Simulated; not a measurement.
# F4Sn4Ba2Si2Ag2, a composed functional: a self-consistent calculation at fixed positions

Program: an electronic-structure code (development build), plane waves with its own PAW datasets. The cell is a stack of two films. It was generated, and needn't be a real material.

## Input

Lengths are in Å, energies in eV and positions fractional. Keys for the starting density, mixing and convergence are left out.

```yaml
crystal:
  lattice:
    - [4.265732, -0.049774, 0.098664]
    - [-1.130624, 9.547362, -0.130298]
    - [0.202705, -0.101405, 8.965634]
  atoms:
    - { symbol: F, position: [0.08051, 0.152066, 0.174937] }
    - { symbol: F, position: [0.893069, 0.765446, 0.282882] }
    - { symbol: Sn, position: [0.462664, 0.887703, 0.139192] }
    - { symbol: Sn, position: [0.653739, 0.334405, 0.065023] }
    - { symbol: Sn, position: [0.539528, 0.0388, 0.332684] }
    - { symbol: Sn, position: [0.287191, 0.582325, 0.382704] }
    - { symbol: F, position: [0.696805, 0.362958, 0.339313] }
    - { symbol: F, position: [0.309154, 0.555266, 0.095219] }
    - { symbol: Ba, position: [0.364537, 0.7523, 0.740173] }
    - { symbol: Ba, position: [0.317237, 0.242146, 0.71476] }
    - { symbol: Si, position: [0.89722, 0.016389, 0.899032] }
    - { symbol: Si, position: [0.883287, 0.510828, 0.584041] }
    - { symbol: Ag, position: [0.82054, 0.498069, 0.914144] }
    - { symbol: Ag, position: [0.873423, 0.997426, 0.575648] }
kpoints:
  mp_grid: { grid: [4, 2, 2], shift: [0.0, 0.0, 0.0] }
magnetization:
  spin_polarized: false
scf:
  occupations: { method: gaussian, width: 0.1583 }
  lower_state_search: "off"
hamiltonian:
  pseudopotentials: { kind: paw }
  xc: { exchange: r2scan, correlation: pbe }
basis:
  ecutwfc: 500
```

## Result

- Free energy: -55795.8264 eV per cell, -3985.4162 eV per atom (its zero depends on the PAW datasets)
- Energy extrapolated to zero smearing: -55795.7932 eV per cell
- Valence electrons: 150
- k-points at the start of the run: 12
- Spin: not polarised

Electrons near each atom are the smooth valence density's integral over a sphere (radii in Å: F 0.96, Sn 1.40, Ba 1.40, Si 1.40, Ag 1.40). The spheres may overlap, only waves up to 11 Å⁻¹ are summed, and the values aren't ionic charges.

| Atom | Electrons |
|---|---|
| F 1 | 6.64 |
| F 2 | 6.64 |
| Sn 3 | 12.32 |
| Sn 4 | 12.28 |
| Sn 5 | 12.35 |
| Sn 6 | 11.97 |
| F 7 | 6.63 |
| F 8 | 6.65 |
| Ba 9 | 7.35 |
| Ba 10 | 7.37 |
| Si 11 | 2.87 |
| Si 12 | 3.10 |
| Ag 13 | 18.33 |
| Ag 14 | 18.04 |

Long-wave Fourier components of the smooth valence density, as its integral over the cell times exp(-iG·r), in electrons:

| h k l | d, Å | Re | Im |
|---|---|---|---|
| 0 1 0 | 9.532 | -1.06 | -1.16 |
| 0 0 1 | 8.957 | 4.65 | -19.3 |
| 0 1 -1 | 6.599 | -26.0 | -1.56 |
| 0 1 1 | 6.458 | -22.0 | -11.3 |
| 0 2 0 | 4.766 | 31.6 | 2.74 |
| 0 0 2 | 4.479 | -1.71 | -3.27 |
| 0 2 -1 | 4.246 | -6.68 | 12.0 |
| 1 0 0 | 4.227 | -7.18 | 17.9 |
| 0 2 1 | 4.170 | -5.82 | 15.9 |
| 0 1 -2 | 4.088 | -8.92 | 21.1 |
| 1 -1 0 | 4.062 | -14.2 | 2.22 |
| 0 1 2 | 4.020 | -16.4 | -32.2 |
| 1 0 1 | 3.888 | -12.3 | 21.8 |
| 1 -1 1 | 3.772 | -8.21 | -6.11 |

This state isn't known to be the ground state.
